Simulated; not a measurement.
# Pb2SrAl2, HSE06: a self-consistent calculation at fixed positions

Program: an electronic-structure code (development build), plane waves with its own PAW datasets. The cell matches entry 7222882 of the Crystallography Open Database, at 0.980 times its volume per atom.

## Input

Lengths are in Å, energies in eV and positions fractional. Keys for the starting density, mixing and convergence are left out.

```yaml
crystal:
  lattice:
    - [0.0, 4.429692, 0.0]
    - [4.429692, 0.0, 0.0]
    - [2.214846, 2.214846, -5.556979]
  atoms:
    - { symbol: Pb, position: [0.378, 0.378, 0.244] }
    - { symbol: Pb, position: [0.622, 0.622, 0.756] }
    - { symbol: Sr, position: [0.0, 0.0, 0.0] }
    - { symbol: Al, position: [0.75, 0.25, 0.5] }
    - { symbol: Al, position: [0.25, 0.75, 0.5] }
kpoints:
  mp_grid: { grid: [3, 3, 2], shift: [0, 0, 0] }
magnetization:
  spin_polarized: false
scf:
  occupations: { method: fermi_dirac }
hamiltonian:
  pseudopotentials: { kind: paw }
  xc: hse06
basis:
  ecutwfc: 420
```

## Result

The hybrid ran on the mesh above. Its free energy and density were then corrected to a 5×5×3 mesh, by adding the change that a PBE run showed between the two meshes.

- Free energy: -28441.2689 eV per cell, -5688.2538 eV per atom (its zero depends on the PAW datasets)
- Valence electrons: 44
- k-points at the start of the run: 8
- Spin: not polarised

Electrons near each atom are the smooth valence density's integral over a sphere (radii in Å: Pb 1.40, Sr 1.40, Al 1.40). The spheres may overlap, only waves up to 11 Å⁻¹ are summed, and the values aren't ionic charges.

| Atom | Electrons |
|---|---|
| Pb 1 | 12.50 |
| Pb 2 | 12.50 |
| Sr 3 | 8.10 |
| Al 4 | 2.27 |
| Al 5 | 2.27 |

Long-wave Fourier components of the smooth valence density, as its integral over the cell times exp(-iG·r), in electrons:

| h k l | d, Å | Re | Im |
|---|---|---|---|
| 0 0 1 | 5.557 | 4.63 | 0.00 |
| 0 1 0 | 4.115 | -7.83 | 0.00 |
| 0 1 1 | 4.115 | -7.86 | 0.00 |
| 1 0 0 | 4.115 | -7.83 | 0.00 |
| 1 0 1 | 4.115 | -7.86 | 0.00 |
| 1 1 1 | 3.132 | 19.4 | 0.00 |
| 1 -1 0 | 3.132 | 19.4 | 0.00 |
| 0 1 2 | 2.842 | 13.7 | 0.00 |
| 0 1 -1 | 2.842 | 13.7 | 0.00 |
| 1 0 2 | 2.842 | 13.7 | 0.00 |
| 1 0 -1 | 2.842 | 13.7 | 0.00 |
| 0 0 2 | 2.779 | -9.19 | 0.00 |
| 1 1 0 | 2.729 | 5.12 | 0.00 |
| 1 1 2 | 2.729 | 5.12 | 0.00 |

This state isn't known to be the ground state.
